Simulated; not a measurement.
# F6TlCs3, a composed functional: a self-consistent calculation at fixed positions

Program: an electronic-structure code (development build), plane waves with its own PAW datasets. The cell is disordered. It was generated, and needn't be a real material.

## Input

Lengths are in Å, energies in eV and positions fractional. Keys for the starting density, mixing and convergence are left out.

```yaml
crystal:
  lattice:
    - [5.175634, 0.137509, 1.196183]
    - [-1.1557, 6.61678, 0.043544]
    - [0.591058, -0.286146, 7.119358]
  atoms:
    - { symbol: F, position: [0.367536, 0.396301, 0.527225] }
    - { symbol: F, position: [0.179681, 0.547766, 0.271553] }
    - { symbol: F, position: [0.535752, 0.218082, 0.588991] }
    - { symbol: F, position: [0.752092, 0.116569, 0.140064] }
    - { symbol: Tl, position: [0.98012, 0.503093, 0.714036] }
    - { symbol: F, position: [0.268461, 0.649315, 0.900159] }
    - { symbol: F, position: [0.559498, 0.488365, 0.689787] }
    - { symbol: Cs, position: [0.743291, 0.690972, 0.179174] }
    - { symbol: Cs, position: [0.321197, 0.210473, 0.012247] }
    - { symbol: Cs, position: [0.946982, 0.994183, 0.620411] }
kpoints:
  mp_grid: { grid: [4, 3, 3], shift: [0.0, 0.5, 0.0] }
magnetization:
  spin_polarized: false
scf:
  occupations: { method: fermi_dirac, width: 0.0166 }
  lower_state_search: "off"
hamiltonian:
  pseudopotentials: { kind: paw }
  xc: { exchange: rpw86, correlation: pbe }
basis:
  ecutwfc: 420
```

## Result

- Free energy: -33593.3043 eV per cell, -3359.3304 eV per atom (its zero depends on the PAW datasets)
- Energy extrapolated to zero smearing: -33593.3022 eV per cell
- Valence electrons: 82
- k-points at the start of the run: 19
- Spin: not polarised

Electrons near each atom are the smooth valence density's integral over a sphere (radii in Å: F 0.96, Tl 1.40, Cs 1.40). The spheres may overlap, only waves up to 11 Å⁻¹ are summed, and the values aren't ionic charges.

| Atom | Electrons |
|---|---|
| F 1 | 6.57 |
| F 2 | 6.61 |
| F 3 | 6.61 |
| F 4 | 6.64 |
| Tl 5 | 11.14 |
| F 6 | 6.60 |
| F 7 | 6.61 |
| Cs 8 | 6.68 |
| Cs 9 | 6.69 |
| Cs 10 | 6.66 |

Long-wave Fourier components of the smooth valence density, as its integral over the cell times exp(-iG·r), in electrons:

| h k l | d, Å | Re | Im |
|---|---|---|---|
| 0 0 1 | 6.812 | -3.30 | 11.5 |
| 0 1 0 | 6.650 | -21.2 | -8.08 |
| 1 0 0 | 5.018 | -2.11 | -3.08 |
| 1 0 1 | 4.784 | 5.47 | -1.53 |
| 0 1 -1 | 4.770 | 2.01 | 17.0 |
| 0 1 1 | 4.747 | 9.56 | -2.61 |
| 1 -1 0 | 4.289 | 0.15 | 1.83 |
| 1 -1 1 | 4.147 | 2.58 | 5.81 |
| 1 1 0 | 3.772 | 2.40 | 23.6 |
| 1 1 1 | 3.665 | 1.24 | -1.85 |
| 1 0 -1 | 3.562 | 1.32 | 0.22 |
| 0 0 2 | 3.406 | -6.71 | -20.3 |
| 0 2 0 | 3.325 | 10.9 | -15.1 |
| 1 0 2 | 3.319 | 5.05 | -5.51 |

This state isn't known to be the ground state.
